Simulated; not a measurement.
# Ba2Hg, r2SCAN0: a self-consistent calculation at fixed positions

Program: an electronic-structure code (development build), plane waves with its own PAW datasets. The cell matches entry 1542139 of the Crystallography Open Database, at 1.006 times its volume per atom.

## Input

Lengths are in Å, energies in eV and positions fractional. Keys for the starting density, mixing and convergence are left out.

```yaml
crystal:
  lattice:
    - [0.0, 4.207918, 0.0]
    - [4.207918, 0.0, 0.0]
    - [2.103959, 2.103959, -7.609318]
  atoms:
    - { symbol: Ba, position: [0.37, 0.37, 0.26] }
    - { symbol: Ba, position: [0.63, 0.63, 0.74] }
    - { symbol: Hg, position: [0.0, 0.0, 0.0] }
kpoints:
  mp_grid: { grid: [3, 3, 1], shift: [0, 0, 0] }
magnetization:
  spin_polarized: false
scf:
  occupations: { method: fermi_dirac, width: 0.0112 }
hamiltonian:
  pseudopotentials: { kind: paw }
  xc: r2scan0
basis:
  ecutwfc: 500
```

## Result

The hybrid ran on the mesh above. Its free energy and density were then corrected to a 5×5×3 mesh, by adding the change that an r2SCAN run showed between the two meshes.

- Free energy: -25755.6132 eV per cell, -8585.2044 eV per atom (its zero depends on the PAW datasets)
- Valence electrons: 40
- k-points at the start of the run: 4
- Spin: not polarised

Electrons near each atom are the smooth valence density's integral over a sphere (radii in Å: Ba 1.40, Hg 1.40). The spheres may overlap, only waves up to 11 Å⁻¹ are summed, and the values aren't ionic charges.

| Atom | Electrons |
|---|---|
| Ba 1 | 7.33 |
| Ba 2 | 7.33 |
| Hg 3 | 18.61 |

Long-wave Fourier components of the smooth valence density, as its integral over the cell times exp(-iG·r), in electrons:

| h k l | d, Å | Re | Im |
|---|---|---|---|
| 0 0 1 | 7.609 | 17.5 | 0.00 |
| 0 1 0 | 4.056 | 8.26 | 0.00 |
| 0 1 1 | 4.056 | 8.28 | 0.00 |
| 1 0 0 | 4.056 | 8.26 | 0.00 |
| 1 0 1 | 4.056 | 8.28 | 0.00 |
| 0 0 2 | 3.805 | 5.25 | 0.00 |
| 0 1 2 | 3.239 | 19.1 | 0.00 |
| 0 1 -1 | 3.239 | 19.1 | 0.00 |
| 1 0 2 | 3.239 | 19.1 | 0.00 |
| 1 0 -1 | 3.239 | 19.1 | 0.00 |
| 1 1 1 | 2.975 | 19.2 | 0.00 |
| 1 -1 0 | 2.975 | 19.2 | 0.00 |
| 1 1 0 | 2.771 | 11.1 | 0.00 |
| 1 1 2 | 2.771 | 11.1 | 0.00 |

This state isn't known to be the ground state.
